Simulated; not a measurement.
# K2Zn2Sb2, PBE with spin-orbit coupling: a self-consistent calculation at fixed positions

Program: an electronic-structure code (development build), plane waves with its own PAW datasets. The cell is a known structure type with other elements put in, then strained and with its atoms displaced. It was generated, and needn't be a real material.

## Input

Lengths are in Å, energies in eV and positions fractional. Keys for the starting density, mixing and convergence are left out.

```yaml
crystal:
  lattice:
    - [2.050559, 3.759724, -0.039339]
    - [-2.116715, 3.79792, 0.00176]
    - [-0.124157, -0.065543, 12.936467]
  atoms:
    - { symbol: K, position: [0.255472, 0.383241, 0.694723] }
    - { symbol: K, position: [0.702447, 0.662923, 0.207795] }
    - { symbol: Zn, position: [0.029339, 0.026052, 0.994204] }
    - { symbol: Zn, position: [0.996152, 0.996176, 0.508098] }
    - { symbol: Sb, position: [0.363418, 0.311591, 0.392232] }
    - { symbol: Sb, position: [0.643433, 0.68851, 0.884614] }
kpoints:
  mp_grid: { grid: [5, 5, 2], shift: [0.0, 0.5, 0.5] }
magnetization:
  noncollinear: true
  spin_orbit: true
scf:
  occupations: { method: fermi_dirac }
hamiltonian:
  pseudopotentials: { kind: paw_fr }
  xc: pbe
basis:
  ecutwfc: 420
```

## Result

- Free energy: -22687.1578 eV per cell, -3781.1930 eV per atom (its zero depends on the PAW datasets)
- Energy extrapolated to zero smearing: -22687.0547 eV per cell
- Valence electrons: 72
- k-points at the start of the run: 25
- Spin: spinor wavefunctions, with every site's spin moment under 0.01 μB

Electrons near each atom are the smooth valence density's integral over a sphere (radii in Å: K 1.40, Zn 1.40, Sb 1.40). The spheres may overlap, only waves up to 11 Å⁻¹ are summed, and the values aren't ionic charges.

| Atom | Electrons |
|---|---|
| K 1 | 7.85 |
| K 2 | 7.84 |
| Zn 3 | 11.03 |
| Zn 4 | 11.02 |
| Sb 5 | 13.04 |
| Sb 6 | 13.06 |

Long-wave Fourier components of the smooth valence density, as the integral over the cell of the density times exp(-iG·r), in electrons:

| h k l | d, Å | Re | Im |
|---|---|---|---|
| 0 0 1 | 12.934 | -1.12 | 1.35 |
| 0 0 2 | 6.467 | 13.9 | 17.0 |
| 0 0 3 | 4.311 | -0.34 | 3.05 |
| 1 1 0 | 3.778 | 0.41 | -2.44 |
| 0 1 0 | 3.677 | 3.18 | -0.21 |
| 1 1 -1 | 3.637 | -3.71 | -20.6 |
| 1 0 0 | 3.621 | 3.31 | -1.46 |
| 1 1 1 | 3.617 | 2.82 | -19.4 |
| 0 1 1 | 3.548 | -2.97 | 14.7 |
| 0 1 -1 | 3.525 | 4.26 | 15.5 |
| 1 0 -1 | 3.507 | -0.88 | 11.0 |
| 1 0 1 | 3.467 | 0.70 | 15.3 |
| 1 1 -2 | 3.277 | 20.5 | 3.65 |
| 1 1 2 | 3.248 | 22.0 | -6.50 |

This state isn't known to be the ground state.
